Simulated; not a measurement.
# Cr4Si2Cl8, PBE: a self-consistent calculation at fixed positions

Program: an electronic-structure code (development build), plane waves with its own PAW datasets. The cell is a known structure type with other elements put in, at an estimated volume. It was generated, and needn't be a real material.

## Input

Lengths are in Å, energies in eV and positions fractional. Keys for the starting density, mixing and convergence are left out.

```yaml
crystal:
  lattice:
    - [-3.597562, 0.0, 6.052511]
    - [3.597562, 0.0, 6.052511]
    - [3.597562, 7.046856, 0.0]
  atoms:
    - { symbol: Cr, position: [0.4816, 0.4816, 0.25] }
    - { symbol: Cr, position: [0.7684, 0.7684, 0.25] }
    - { symbol: Cr, position: [0.5184, 0.5184, 0.75] }
    - { symbol: Cr, position: [0.2316, 0.2316, 0.75] }
    - { symbol: Si, position: [0.125, 0.125, 0.25] }
    - { symbol: Si, position: [0.875, 0.875, 0.75] }
    - { symbol: Cl, position: [0.3229, 0.1401, 0.0976] }
    - { symbol: Cl, position: [0.1401, 0.3229, 0.4024] }
    - { symbol: Cl, position: [0.2623, 0.7747, 0.4024] }
    - { symbol: Cl, position: [0.7747, 0.2623, 0.0976] }
    - { symbol: Cl, position: [0.6771, 0.8599, 0.9024] }
    - { symbol: Cl, position: [0.8599, 0.6771, 0.5976] }
    - { symbol: Cl, position: [0.7377, 0.2253, 0.5976] }
    - { symbol: Cl, position: [0.2253, 0.7377, 0.9024] }
kpoints:
  mp_grid: { grid: [3, 3, 3], shift: [0.0, 0.0, 0.0] }
magnetization:
  spin_polarized: false
scf:
  occupations: { method: methfessel_paxton, width: 0.0183 }
  lower_state_search: "off"
hamiltonian:
  pseudopotentials: { kind: paw }
  xc: pbe
basis:
  ecutwfc: 420
```

## Result

- Free energy: -23404.6725 eV per cell, -1671.7623 eV per atom (its zero depends on the PAW datasets)
- Energy extrapolated to zero smearing: -23404.6726 eV per cell
- Valence electrons: 120
- k-points at the start of the run: 8
- Spin: not polarised

Electrons near each atom are the smooth valence density's integral over a sphere (radii in Å: Cr 1.40, Si 1.40, Cl 1.28). The spheres may overlap, only waves up to 11 Å⁻¹ are summed, and the values aren't ionic charges.

| Atom | Electrons |
|---|---|
| Cr 1 | 12.91 |
| Cr 2 | 12.91 |
| Cr 3 | 12.91 |
| Cr 4 | 12.91 |
| Si 5 | 4.36 |
| Si 6 | 4.36 |
| Cl 7 | 6.35 |
| Cl 8 | 6.35 |
| Cl 9 | 6.35 |
| Cl 10 | 6.35 |
| Cl 11 | 6.35 |
| Cl 12 | 6.35 |
| Cl 13 | 6.35 |
| Cl 14 | 6.35 |

Long-wave Fourier components of the smooth valence density, as its integral over the cell times exp(-iG·r), in electrons:

| h k l | d, Å | Re | Im |
|---|---|---|---|
| 0 1 0 | 5.664 | -14.8 | 0.00 |
| 0 1 1 | 5.664 | 14.8 | 0.00 |
| 1 0 0 | 5.664 | -14.8 | 0.00 |
| 1 0 -1 | 5.664 | -14.8 | 0.00 |
| 1 1 -1 | 4.591 | -0.47 | 0.00 |
| 1 1 1 | 4.591 | 0.47 | 0.00 |
| 0 1 -1 | 3.741 | -1.83 | 0.00 |
| 0 1 2 | 3.741 | 1.83 | 0.00 |
| 1 0 1 | 3.741 | 1.83 | 0.00 |
| 1 0 -2 | 3.741 | 1.83 | 0.00 |
| 0 0 2 | 3.523 | -33.0 | 0.00 |
| 1 2 0 | 3.414 | -31.7 | 0.00 |
| 2 1 -1 | 3.414 | 31.7 | 0.00 |
| 1 2 1 | 3.414 | -31.7 | 0.00 |

This state isn't known to be the ground state.
